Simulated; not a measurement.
# Mg12O11C, r2SCAN: a self-consistent calculation at fixed positions

Program: an electronic-structure code (development build), plane waves with its own PAW datasets. The cell is a crystal's, with a point defect. It was generated, and needn't be a real material.

## Input

Lengths are in Å, energies in eV and positions fractional. Keys for the starting density, mixing and convergence are left out.

```yaml
crystal:
  lattice:
    - [0.0, 4.2537093, 4.2537093]
    - [4.2537093, 0.0, 4.2537093]
    - [6.38056395, 6.38056395, 0.0]
  atoms:
    - { symbol: Mg, position: [0.0, 0.0, 0.0] }
    - { symbol: Mg, position: [0.0, 0.0, 0.333333333] }
    - { symbol: Mg, position: [0.015992439, 0.015992439, 0.656005041] }
    - { symbol: Mg, position: [0.015992439, 0.484007561, 0.010661626] }
    - { symbol: Mg, position: [0.0, 0.5, 0.333333333] }
    - { symbol: Mg, position: [0.015992439, 0.484007561, 0.656005041] }
    - { symbol: Mg, position: [0.484007561, 0.015992439, 0.010661626] }
    - { symbol: Mg, position: [0.5, 0.0, 0.333333333] }
    - { symbol: Mg, position: [0.484007561, 0.015992439, 0.656005041] }
    - { symbol: Mg, position: [0.484007561, 0.484007561, 0.010661626] }
    - { symbol: Mg, position: [0.5, 0.5, 0.333333333] }
    - { symbol: Mg, position: [0.5, 0.5, 0.666666667] }
    - { symbol: O, position: [0.25, 0.25, 0.166666667] }
    - { symbol: O, position: [0.25, 0.25, 0.5] }
    - { symbol: O, position: [0.25, 0.25, 0.833333333] }
    - { symbol: O, position: [0.25, 0.75, 0.166666667] }
    - { symbol: O, position: [0.25, 0.75, 0.5] }
    - { symbol: O, position: [0.25, 0.75, 0.833333333] }
    - { symbol: O, position: [0.75, 0.25, 0.166666667] }
    - { symbol: O, position: [0.75, 0.25, 0.5] }
    - { symbol: O, position: [0.75, 0.25, 0.833333333] }
    - { symbol: O, position: [0.75, 0.75, 0.166666667] }
    - { symbol: O, position: [0.75, 0.75, 0.5] }
    - { symbol: C, position: [0.75, 0.75, 0.833333333], spin: 2.0 }
kpoints:
  mp_grid: { grid: [4, 4, 3], shift: [0.5, 0.5, 0.0] }
magnetization:
  spin_polarized: true
scf:
  occupations: { method: fermi_dirac, width: 0.0212 }
hamiltonian:
  pseudopotentials: { kind: paw }
  xc: r2scan
basis:
  ecutwfc: 500
```

## Result

- Free energy: -29655.0147 eV per cell, -1235.6256 eV per atom (its zero depends on the PAW datasets)
- Energy extrapolated to zero smearing: -29655.0146 eV per cell
- Valence electrons: 190
- k-points at the start of the run: 16
- Spin: collinear
- Total spin moment of the cell: about 1.9 μB

Electrons near each atom are the smooth valence density's integral over a sphere (radii in Å: Mg 1.40, O 0.95, C 1.06). The spheres may overlap, only waves up to 11 Å⁻¹ are summed, and the values aren't ionic charges. The spin moments are the program's own, from other spheres that don't overlap.

| Atom | Electrons | Spin moment, μB |
|---|---|---|
| Mg 1 | 9.58 | 0.00 |
| Mg 2 | 9.59 | 0.00 |
| Mg 3 | 9.70 | 0.01 |
| Mg 4 | 9.70 | 0.01 |
| Mg 5 | 9.60 | 0.00 |
| Mg 6 | 9.70 | 0.01 |
| Mg 7 | 9.70 | 0.01 |
| Mg 8 | 9.60 | 0.00 |
| Mg 9 | 9.70 | 0.01 |
| Mg 10 | 9.70 | 0.01 |
| Mg 11 | 9.59 | 0.00 |
| Mg 12 | 9.58 | 0.00 |
| O 13 | 5.87 | 0.00 |
| O 14 | 5.87 | 0.00 |
| O 15 | 5.80 | 0.04 |
| O 16 | 5.80 | 0.02 |
| O 17 | 5.80 | 0.02 |
| O 18 | 5.80 | 0.06 |
| O 19 | 5.80 | 0.02 |
| O 20 | 5.80 | 0.02 |
| O 21 | 5.80 | 0.06 |
| O 22 | 5.80 | 0.03 |
| O 23 | 5.80 | 0.03 |
| C 24 | 3.65 | 1.14 |

Long-wave Fourier components of the smooth valence density, as its integral over the cell times exp(-iG·r), in electrons:

| h k l | d, Å | Re | Im |
|---|---|---|---|
| 0 0 1 | 7.368 | -2.56 | -4.42 |
| 1 1 1 | 5.210 | 2.95 | 5.10 |
| 0 1 0 | 4.912 | 0.00 | -7.04 |
| 0 1 1 | 4.912 | 3.36 | -1.94 |
| 1 0 0 | 4.912 | 0.00 | -7.04 |
| 1 0 1 | 4.912 | 3.36 | -1.94 |
| 1 1 0 | 4.254 | 1.77 | 0.00 |
| 1 1 2 | 4.254 | -3.27 | 5.67 |
| 0 0 2 | 3.684 | 3.51 | -6.09 |
| 0 1 2 | 3.574 | 0.42 | 0.24 |
| 1 0 2 | 3.574 | 0.42 | 0.24 |
| 1 0 -1 | 3.574 | -3.95 | -2.28 |
| 0 1 -1 | 3.574 | -3.95 | -2.28 |
| 1 1 3 | 3.008 | -1.46 | 0.00 |

This state isn't known to be the ground state.
